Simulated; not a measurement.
# K2Cl2O4, PBE: a self-consistent calculation at fixed positions

Program: an electronic-structure code (development build), plane waves with its own PAW datasets. The cell matches entry 2014618 of the Crystallography Open Database, at 1.033 times its volume per atom.

## Input

Lengths are in Å, energies in eV and positions fractional. Keys for the starting density, mixing and convergence are left out.

```yaml
crystal:
  lattice:
    - [3.105748, 3.224628, 0.0]
    - [3.105748, -3.224628, 0.0]
    - [0.0, 0.0, -7.455796]
  atoms:
    - { symbol: K, position: [0.0, 0.0, 0.0] }
    - { symbol: K, position: [0.0, 0.0, 0.5] }
    - { symbol: Cl, position: [0.46861, 0.53139, 0.75] }
    - { symbol: Cl, position: [0.53139, 0.46861, 0.25] }
    - { symbol: O, position: [0.1184, 0.469, 0.75] }
    - { symbol: O, position: [0.8816, 0.531, 0.25] }
    - { symbol: O, position: [0.469, 0.1184, 0.25] }
    - { symbol: O, position: [0.531, 0.8816, 0.75] }
kpoints:
  mp_grid: { grid: [4, 4, 3], shift: [0.0, 0.0, 0.5] }
magnetization:
  spin_polarized: false
scf:
  occupations: { method: fermi_dirac }
  lower_state_search: "off"
hamiltonian:
  pseudopotentials: { kind: paw }
  xc: pbe
basis:
  ecutwfc: 420
```

## Result

- Free energy: -7499.8239 eV per cell, -937.4780 eV per atom (its zero depends on the PAW datasets)
- Energy extrapolated to zero smearing: -7499.8239 eV per cell
- Valence electrons: 56
- k-points at the start of the run: 14
- Spin: not polarised

Electrons near each atom are the smooth valence density's integral over a sphere (radii in Å: K 1.40, Cl 1.28, O 0.95). The spheres may overlap, only waves up to 11 Å⁻¹ are summed, and the values aren't ionic charges.

| Atom | Electrons |
|---|---|
| K 1 | 7.83 |
| K 2 | 7.83 |
| Cl 3 | 7.32 |
| Cl 4 | 7.32 |
| O 5 | 5.74 |
| O 6 | 5.74 |
| O 7 | 5.74 |
| O 8 | 5.74 |

Long-wave Fourier components of the smooth valence density, as its integral over the cell times exp(-iG·r), in electrons:

| h k l | d, Å | Re | Im |
|---|---|---|---|
| 0 1 0 | 4.474 | 1.09 | 0.00 |
| 1 0 0 | 4.474 | 1.09 | 0.00 |
| 0 1 1 | 3.836 | -6.48 | 0.00 |
| 0 1 -1 | 3.836 | 6.48 | 0.00 |
| 1 0 1 | 3.836 | 6.48 | 0.00 |
| 1 0 -1 | 3.836 | -6.48 | 0.00 |
| 0 0 2 | 3.728 | -16.2 | 0.00 |
| 1 -1 0 | 3.225 | 6.50 | 0.00 |
| 1 1 0 | 3.106 | 1.67 | 0.00 |
| 1 -1 1 | 2.960 | -16.5 | 0.00 |
| 1 -1 -1 | 2.960 | 16.5 | 0.00 |
| 0 1 2 | 2.864 | 17.6 | 0.00 |
| 0 1 -2 | 2.864 | 17.6 | 0.00 |
| 1 0 2 | 2.864 | 17.6 | 0.00 |

This state isn't known to be the ground state.
